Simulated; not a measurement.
# PdPtF6, PBE: a self-consistent calculation at fixed positions

Program: an electronic-structure code (development build), plane waves with its own PAW datasets. The cell matches entry 1538920 of the Crystallography Open Database, at 1.012 times its volume per atom.

## Input

Lengths are in Å, energies in eV and positions fractional. Keys for the starting density, mixing and convergence are left out.

```yaml
crystal:
  lattice:
    - [5.058344, 0.0, 0.0]
    - [-2.529172, 4.380658, 0.0]
    - [0.0, -2.920435, 4.791269]
  atoms:
    - { symbol: Pd, position: [0.0, 0.0, 0.0] }
    - { symbol: Pt, position: [0.5, 0.0, 0.5] }
    - { symbol: F, position: [0.2743, 0.1651, 0.7361] }
    - { symbol: F, position: [0.571, 0.8453, 0.7361] }
    - { symbol: F, position: [0.8908, 0.4618, 0.7361] }
    - { symbol: F, position: [0.7257, 0.8349, 0.2639] }
    - { symbol: F, position: [0.429, 0.1547, 0.2639] }
    - { symbol: F, position: [0.1092, 0.5382, 0.2639] }
kpoints:
  mp_grid: { grid: [4, 5, 4], shift: [0.0, 0.0, 0.0] }
magnetization:
  spin_polarized: false
scf:
  occupations: { method: fermi_dirac }
  lower_state_search: "off"
hamiltonian:
  pseudopotentials: { kind: paw }
  xc: pbe
basis:
  ecutwfc: 420
```

## Result

- Free energy: -24339.1759 eV per cell, -3042.3970 eV per atom (its zero depends on the PAW datasets)
- Energy extrapolated to zero smearing: -24339.0415 eV per cell
- Valence electrons: 78
- k-points at the start of the run: 42
- Spin: not polarised

Electrons near each atom are the smooth valence density's integral over a sphere (radii in Å: Pd 1.40, Pt 1.40, F 0.96). The spheres may overlap, only waves up to 11 Å⁻¹ are summed, and the values aren't ionic charges.

| Atom | Electrons |
|---|---|
| Pd 1 | 16.90 |
| Pt 2 | 17.69 |
| F 3 | 6.70 |
| F 4 | 6.70 |
| F 5 | 6.70 |
| F 6 | 6.70 |
| F 7 | 6.70 |
| F 8 | 6.70 |

Long-wave Fourier components of the smooth valence density, as its integral over the cell times exp(-iG·r), in electrons:

| h k l | d, Å | Re | Im |
|---|---|---|---|
| 0 0 1 | 4.791 | -2.76 | 0.00 |
| 1 0 0 | 4.190 | -2.77 | 0.00 |
| 1 -1 0 | 4.190 | -2.77 | 0.00 |
| 0 1 -1 | 4.190 | -2.77 | 0.00 |
| 0 1 0 | 3.741 | 26.8 | 0.00 |
| 1 0 -1 | 3.741 | 26.8 | 0.00 |
| 1 -1 1 | 3.741 | 26.8 | 0.00 |
| 0 1 -2 | 2.778 | 20.1 | 0.00 |
| 1 0 1 | 2.778 | 20.1 | 0.00 |
| 1 -1 -1 | 2.778 | 20.1 | 0.00 |
| 2 -1 0 | 2.529 | 4.69 | 0.00 |
| 1 1 -1 | 2.529 | 4.69 | 0.00 |
| 1 -2 1 | 2.529 | 4.69 | 0.00 |
| 0 1 1 | 2.403 | 3.55 | 0.00 |

This state isn't known to be the ground state.
